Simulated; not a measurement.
# Ag6S8P2, PBE: a self-consistent calculation at fixed positions

Program: an electronic-structure code (development build), plane waves with its own PAW datasets. The cell is a slab in vacuum. It was generated, and needn't be a real material.

## Input

Lengths are in Å, energies in eV and positions fractional. Keys for the starting density, mixing and convergence are left out.

```yaml
crystal:
  lattice:
    - [6.491832, 0.0, 0.0]
    - [-0.04348, -7.749105, 0.0]
    - [0.0, 0.0, 19.716862]
  atoms:
    - { symbol: Ag, position: [0.371767, 0.499896, 0.323745] }
    - { symbol: Ag, position: [0.889401, 0.004559, 0.223425] }
    - { symbol: Ag, position: [0.418735, 0.201301, 0.161392] }
    - { symbol: Ag, position: [0.913545, 0.266404, 0.020939] }
    - { symbol: Ag, position: [0.445673, 0.762122, 0.165331] }
    - { symbol: Ag, position: [0.929407, 0.709102, 0.016702] }
    - { symbol: S, position: [0.310813, 0.207608, 0.041351] }
    - { symbol: S, position: [0.804201, 0.273529, 0.146196] }
    - { symbol: S, position: [0.292461, 0.774467, 0.034483] }
    - { symbol: S, position: [0.822372, 0.718855, 0.140109] }
    - { symbol: S, position: [0.711431, 0.015085, 0.334787] }
    - { symbol: S, position: [0.219327, 0.478939, 0.205752] }
    - { symbol: S, position: [0.267506, 0.018584, 0.243796] }
    - { symbol: S, position: [0.777462, 0.511476, 0.297838] }
    - { symbol: P, position: [0.403998, 0.985216, 0.339456] }
    - { symbol: P, position: [0.893012, 0.531993, 0.199834] }
kpoints:
  mp_grid: { grid: [3, 3, 1], shift: [0.0, 0.5, 0.0] }
magnetization:
  spin_polarized: false
scf:
  occupations: { method: fermi_dirac }
  lower_state_search: "off"
hamiltonian:
  pseudopotentials: { kind: paw }
  xc: pbe
basis:
  ecutwfc: 420
```

## Result

- Free energy: -54266.5390 eV per cell, -3391.6587 eV per atom (its zero depends on the PAW datasets)
- Energy extrapolated to zero smearing: -54266.4203 eV per cell
- Valence electrons: 172
- k-points at the start of the run: 5
- Spin: not polarised

Electrons near each atom are the smooth valence density's integral over a sphere (radii in Å: Ag 1.40, S 1.32, P 1.39). The spheres may overlap, only waves up to 11 Å⁻¹ are summed, and the values aren't ionic charges.

| Atom | Electrons |
|---|---|
| Ag 1 | 17.83 |
| Ag 2 | 17.99 |
| Ag 3 | 18.09 |
| Ag 4 | 17.83 |
| Ag 5 | 17.90 |
| Ag 6 | 17.91 |
| S 7 | 5.00 |
| S 8 | 5.26 |
| S 9 | 5.00 |
| S 10 | 5.61 |
| S 11 | 5.38 |
| S 12 | 5.33 |
| S 13 | 5.47 |
| S 14 | 5.31 |
| P 15 | 4.68 |
| P 16 | 5.28 |

Long-wave Fourier components of the smooth valence density, as the integral over the cell of the density times exp(-iG·r), in electrons:

| h k l | d, Å | Re | Im |
|---|---|---|---|
| 0 0 1 | 19.717 | 66.3 | -115 |
| 0 0 2 | 9.858 | -25.3 | -42.1 |
| 0 1 0 | 7.749 | 0.99 | -0.40 |
| 0 1 1 | 7.212 | 2.43 | -5.28 |
| 0 1 -1 | 7.212 | 3.95 | 4.79 |
| 0 0 3 | 6.572 | 10.6 | 6.41 |
| 1 0 0 | 6.492 | 0.81 | 0.31 |
| 1 0 1 | 6.166 | 17.8 | 26.4 |
| 1 0 -1 | 6.166 | 29.1 | -9.40 |
| 0 1 2 | 6.092 | -11.3 | -13.3 |
| 0 1 -2 | 6.092 | -8.77 | 13.5 |
| 1 0 2 | 5.422 | 34.7 | 9.21 |
| 1 0 -2 | 5.422 | 29.6 | 10.9 |
| 0 1 3 | 5.012 | -24.4 | 8.52 |

This state isn't known to be the ground state.
